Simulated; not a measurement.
# Ni2P2PrAl2Sr2Cu4, PBE: a self-consistent calculation at fixed positions

Program: an electronic-structure code (development build), plane waves with its own PAW datasets. The cell is a stack of two films. It was generated, and needn't be a real material.

## Input

Lengths are in Å, energies in eV and positions fractional. Keys for the starting density, mixing and convergence are left out.

```yaml
crystal:
  lattice:
    - [4.511786, -0.004551, -0.14028]
    - [2.251045, 4.49543, -0.042241]
    - [-0.374607, 0.069938, 11.246601]
  atoms:
    - { symbol: Ni, position: [0.203289, 0.709454, 0.081118] }
    - { symbol: Ni, position: [0.629928, 0.857609, 0.246494] }
    - { symbol: P, position: [0.241707, 0.639152, 0.285424] }
    - { symbol: P, position: [0.594391, 0.915845, 0.049615] }
    - { symbol: Pr, position: [0.912477, 0.265948, 0.156392] }
    - { symbol: Al, position: [0.389917, 0.266481, 0.390845] }
    - { symbol: Al, position: [0.747405, 0.596816, 0.701388] }
    - { symbol: Sr, position: [0.069287, 0.916977, 0.556499] }
    - { symbol: Sr, position: [0.405271, 0.270489, 0.866214] }
    - { symbol: Cu, position: [0.749334, 0.606343, 0.467448] }
    - { symbol: Cu, position: [0.077859, 0.912406, 0.785645] }
    - { symbol: Cu, position: [0.426808, 0.239794, 0.633307] }
    - { symbol: Cu, position: [0.734864, 0.589914, 0.945661] }
kpoints:
  mp_grid: { grid: [5, 4, 2], shift: [0.0, 0.0, 0.0] }
magnetization:
  spin_polarized: false
scf:
  occupations: { method: fermi_dirac }
  lower_state_search: "off"
hamiltonian:
  pseudopotentials: { kind: paw }
  xc: pbe
basis:
  ecutwfc: 420
```

## Result

- Free energy: -54789.0487 eV per cell, -4214.5422 eV per atom (its zero depends on the PAW datasets)
- Energy extrapolated to zero smearing: -54788.7679 eV per cell
- Valence electrons: 161
- k-points at the start of the run: 22
- Spin: not polarised

Electrons near each atom are the smooth valence density's integral over a sphere (radii in Å: Ni 1.38, P 1.39, Pr 1.40, Al 1.40, Sr 1.40, Cu 1.40). The spheres may overlap, only waves up to 11 Å⁻¹ are summed, and the values aren't ionic charges.

| Atom | Electrons |
|---|---|
| Ni 1 | 17.71 |
| Ni 2 | 17.81 |
| P 3 | 4.78 |
| P 4 | 5.49 |
| Pr 5 | 10.54 |
| Al 6 | 2.40 |
| Al 7 | 1.97 |
| Sr 8 | 8.30 |
| Sr 9 | 8.35 |
| Cu 10 | 18.39 |
| Cu 11 | 18.39 |
| Cu 12 | 18.45 |
| Cu 13 | 19.08 |

Long-wave Fourier components of the smooth valence density, as its integral over the cell times exp(-iG·r), in electrons:

| h k l | d, Å | Re | Im |
|---|---|---|---|
| 0 0 1 | 11.229 | 11.5 | 3.24 |
| 0 0 2 | 5.614 | 3.81 | -13.0 |
| 0 1 0 | 4.497 | -2.48 | 30.4 |
| 0 1 1 | 4.193 | 16.2 | 21.2 |
| 0 1 -1 | 4.157 | -24.4 | 7.65 |
| 1 0 0 | 4.030 | -3.94 | 11.2 |
| 1 1 0 | 4.025 | -6.82 | -4.15 |
| 1 0 -1 | 3.872 | -8.91 | -10.1 |
| 1 1 -1 | 3.853 | 27.5 | -18.7 |
| 0 0 3 | 3.743 | -12.4 | 6.86 |
| 1 1 1 | 3.728 | 2.00 | 9.38 |
| 1 0 1 | 3.719 | 25.8 | -0.58 |
| 0 1 2 | 3.531 | -50.3 | -0.78 |
| 0 1 -2 | 3.489 | -23.4 | 20.0 |

This state isn't known to be the ground state.
